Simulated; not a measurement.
# C4O4, HSE06: a self-consistent calculation at fixed positions

Program: an electronic-structure code (development build), plane waves with its own PAW datasets. The cell is strained, with displaced atoms. It was generated, and needn't be a real material.

## Input

Lengths are in Å, energies in eV and positions fractional. Keys for the starting density, mixing and convergence are left out.

```yaml
crystal:
  lattice:
    - [5.53746774, 0.00580866, -0.01732203]
    - [0.00580866, 5.55364585, -0.00271813]
    - [-0.01732203, -0.00271813, 5.55803726]
  atoms:
    - { symbol: C, position: [0.96860636, 0.96733772, 0.95323144] }
    - { symbol: C, position: [0.532301, 0.03364268, 0.46272979] }
    - { symbol: C, position: [0.45778372, 0.53710302, 0.03592712] }
    - { symbol: C, position: [0.03062327, 0.46034226, 0.53373514] }
    - { symbol: O, position: [0.06935419, 0.06760396, 0.07074006] }
    - { symbol: O, position: [0.42870678, 0.93939014, 0.56867162] }
    - { symbol: O, position: [0.5642443, 0.42469388, 0.9289956] }
    - { symbol: O, position: [0.94122005, 0.56161562, 0.4367023] }
kpoints:
  mp_grid: { grid: [2, 2, 2], shift: [0, 0, 0] }
magnetization:
  spin_polarized: false
scf:
  occupations: { method: fermi_dirac, width: 0.0281 }
hamiltonian:
  pseudopotentials: { kind: paw }
  xc: hse06
basis:
  ecutwfc: 420
```

## Result

The hybrid ran on the mesh above. Its free energy and density were then corrected to a 3×3×3 mesh, by adding the change that a PBE run showed between the two meshes.

- Free energy: -3257.9705 eV per cell, -407.2463 eV per atom (its zero depends on the PAW datasets)
- Valence electrons: 40
- k-points at the start of the run: 8
- Spin: not polarised

Electrons near each atom are the smooth valence density's integral over a sphere (radii in Å: C 1.06, O 0.95). The spheres may overlap, only waves up to 11 Å⁻¹ are summed, and the values aren't ionic charges.

| Atom | Electrons |
|---|---|
| C 1 | 5.40 |
| C 2 | 5.69 |
| C 3 | 5.25 |
| C 4 | 6.06 |
| O 5 | 6.25 |
| O 6 | 6.35 |
| O 7 | 6.20 |
| O 8 | 6.49 |

Long-wave Fourier components of the smooth valence density, as its integral over the cell times exp(-iG·r), in electrons:

| h k l | d, Å | Re | Im |
|---|---|---|---|
| 0 0 1 | 5.558 | -0.25 | 0.34 |
| 0 1 0 | 5.554 | 0.20 | -0.76 |
| 1 0 0 | 5.537 | 0.20 | -0.74 |
| 1 0 -1 | 3.935 | -0.10 | 4.69 |
| 0 1 -1 | 3.930 | 0.08 | -4.68 |
| 0 1 1 | 3.927 | 0.18 | -4.64 |
| 1 1 0 | 3.925 | -0.18 | -4.64 |
| 1 -1 0 | 3.917 | -0.57 | -4.90 |
| 1 0 1 | 3.911 | -0.53 | -4.77 |
| 1 1 -1 | 3.214 | 22.6 | -0.85 |
| 1 -1 -1 | 3.208 | 22.0 | 0.89 |
| 1 1 1 | 3.199 | 22.2 | 1.43 |
| 1 -1 1 | 3.196 | 22.8 | -0.84 |
| 0 0 2 | 2.779 | 17.8 | 0.13 |

This state isn't known to be the ground state.
